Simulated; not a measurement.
# K4Ag2As2, PBE0: a self-consistent calculation at fixed positions

Program: an electronic-structure code (development build), plane waves with its own PAW datasets. The cell matches entry 7209309 of the Crystallography Open Database, at 1.048 times its volume per atom.

## Input

Lengths are in Å, energies in eV and positions fractional. Keys for the starting density, mixing and convergence are left out.

```yaml
crystal:
  lattice:
    - [5.088429, 4.021991, 0.0]
    - [5.088429, -4.021991, 0.0]
    - [0.0, 0.0, -6.114239]
  atoms:
    - { symbol: K, position: [0.6873, 0.9699, 0.753] }
    - { symbol: K, position: [0.3127, 0.0301, 0.253] }
    - { symbol: K, position: [0.9699, 0.6873, 0.247] }
    - { symbol: K, position: [0.0301, 0.3127, 0.747] }
    - { symbol: Ag, position: [0.4982, 0.4982, 0.0] }
    - { symbol: Ag, position: [0.5018, 0.5018, 0.5] }
    - { symbol: As, position: [0.2419, 0.7581, 0.75] }
    - { symbol: As, position: [0.7581, 0.2419, 0.25] }
kpoints:
  mp_grid: { grid: [2, 2, 2], shift: [0, 0, 0] }
magnetization:
  spin_polarized: false
scf:
  occupations: { method: fermi_dirac }
hamiltonian:
  pseudopotentials: { kind: paw }
  xc: pbe0
basis:
  ecutwfc: 420
```

## Result

The hybrid ran on the mesh above. Its free energy and density were then corrected to a 3×3×3 mesh, by adding the change that a PBE run showed between the two meshes.

- Free energy: -31059.9559 eV per cell, -3882.4945 eV per atom (its zero depends on the PAW datasets)
- Valence electrons: 104
- k-points at the start of the run: 6
- Spin: not polarised

Electrons near each atom are the smooth valence density's integral over a sphere (radii in Å: K 1.40, Ag 1.40, As 1.40). The spheres may overlap, only waves up to 11 Å⁻¹ are summed, and the values aren't ionic charges.

| Atom | Electrons |
|---|---|
| K 1 | 7.83 |
| K 2 | 7.83 |
| K 3 | 7.83 |
| K 4 | 7.83 |
| Ag 5 | 18.08 |
| Ag 6 | 18.08 |
| As 7 | 14.01 |
| As 8 | 14.01 |

Long-wave Fourier components of the smooth valence density, as the integral over the cell of the density times exp(-iG·r), in electrons:

| h k l | d, Å | Re | Im |
|---|---|---|---|
| 0 1 0 | 6.311 | -23.9 | 0.00 |
| 1 0 0 | 6.311 | -23.9 | 0.00 |
| 1 1 0 | 5.088 | 43.4 | 0.00 |
| 0 1 1 | 4.391 | -15.2 | -0.08 |
| 0 1 -1 | 4.391 | 15.2 | -0.08 |
| 1 0 1 | 4.391 | 15.2 | -0.08 |
| 1 0 -1 | 4.391 | -15.2 | -0.08 |
| 1 -1 0 | 4.022 | 0.92 | 0.00 |
| 1 1 1 | 3.911 | 0.00 | 1.05 |
| 1 1 -1 | 3.911 | 0.00 | 1.05 |
| 1 -1 1 | 3.360 | -19.4 | 0.00 |
| 1 -1 -1 | 3.360 | 19.4 | 0.00 |
| 0 2 0 | 3.155 | 7.95 | 0.00 |
| 2 0 0 | 3.155 | 7.95 | 0.00 |

This state isn't known to be the ground state.
